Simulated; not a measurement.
# Pd3LuB, r2SCAN: a self-consistent calculation at fixed positions

Program: an electronic-structure code (development build), plane waves with its own PAW datasets. The cell is strained, with displaced atoms. It was generated, and needn't be a real material.

## Input

Lengths are in Å, energies in eV and positions fractional. Keys for the starting density, mixing and convergence are left out.

```yaml
crystal:
  lattice:
    - [3.907577, -0.042474, -0.139925]
    - [-0.042474, 3.977681, -0.092681]
    - [-0.139925, -0.092681, 4.167013]
  atoms:
    - { symbol: Pd, position: [0.009361, 0.526713, 0.528647] }
    - { symbol: Pd, position: [0.490651, 0.991363, 0.490676] }
    - { symbol: Pd, position: [0.451627, 0.49597, 0.023552] }
    - { symbol: Lu, position: [0.951914, 0.997809, 0.022209] }
    - { symbol: B, position: [0.473307, 0.509824, 0.509176] }
kpoints:
  mp_grid: { grid: [5, 5, 4], shift: [0.5, 0.0, 0.5] }
magnetization:
  spin_polarized: false
scf:
  occupations: { method: fermi_dirac, width: 0.0192 }
  lower_state_search: "off"
hamiltonian:
  pseudopotentials: { kind: paw }
  xc: r2scan
basis:
  ecutwfc: 500
```

## Result

- Free energy: -35858.6013 eV per cell, -7171.7203 eV per atom (its zero depends on the PAW datasets)
- Energy extrapolated to zero smearing: -35858.5996 eV per cell
- Valence electrons: 82
- k-points at the start of the run: 50
- Spin: not polarised

Electrons near each atom are the smooth valence density's integral over a sphere (radii in Å: Pd 1.40, Lu 1.40, B 1.15). The spheres may overlap, only waves up to 11 Å⁻¹ are summed, and the values aren't ionic charges.

| Atom | Electrons |
|---|---|
| Pd 1 | 18.08 |
| Pd 2 | 18.02 |
| Pd 3 | 17.89 |
| Lu 4 | 23.11 |
| B 5 | 3.98 |

Long-wave Fourier components of the smooth valence density, as its integral over the cell times exp(-iG·r), in electrons:

| h k l | d, Å | Re | Im |
|---|---|---|---|
| 0 0 1 | 4.156 | 3.77 | -3.07 |
| 0 1 0 | 3.974 | 4.07 | 3.13 |
| 1 0 0 | 3.900 | 3.67 | -0.25 |
| 1 0 -1 | 2.949 | 6.40 | 1.14 |
| 0 1 -1 | 2.942 | 6.78 | 0.79 |
| 1 -1 0 | 2.817 | 5.63 | 6.81 |
| 0 1 1 | 2.807 | 6.02 | -5.90 |
| 1 1 0 | 2.751 | 5.58 | 9.94 |
| 1 0 1 | 2.749 | 6.77 | 4.94 |
| 1 1 -1 | 2.385 | 39.2 | 10.7 |
| 1 -1 -1 | 2.351 | 38.7 | 11.7 |
| 1 -1 1 | 2.313 | 40.2 | 3.03 |
| 1 1 1 | 2.212 | 37.4 | 1.98 |
| 0 0 2 | 2.078 | 35.6 | -7.77 |

This state isn't known to be the ground state.
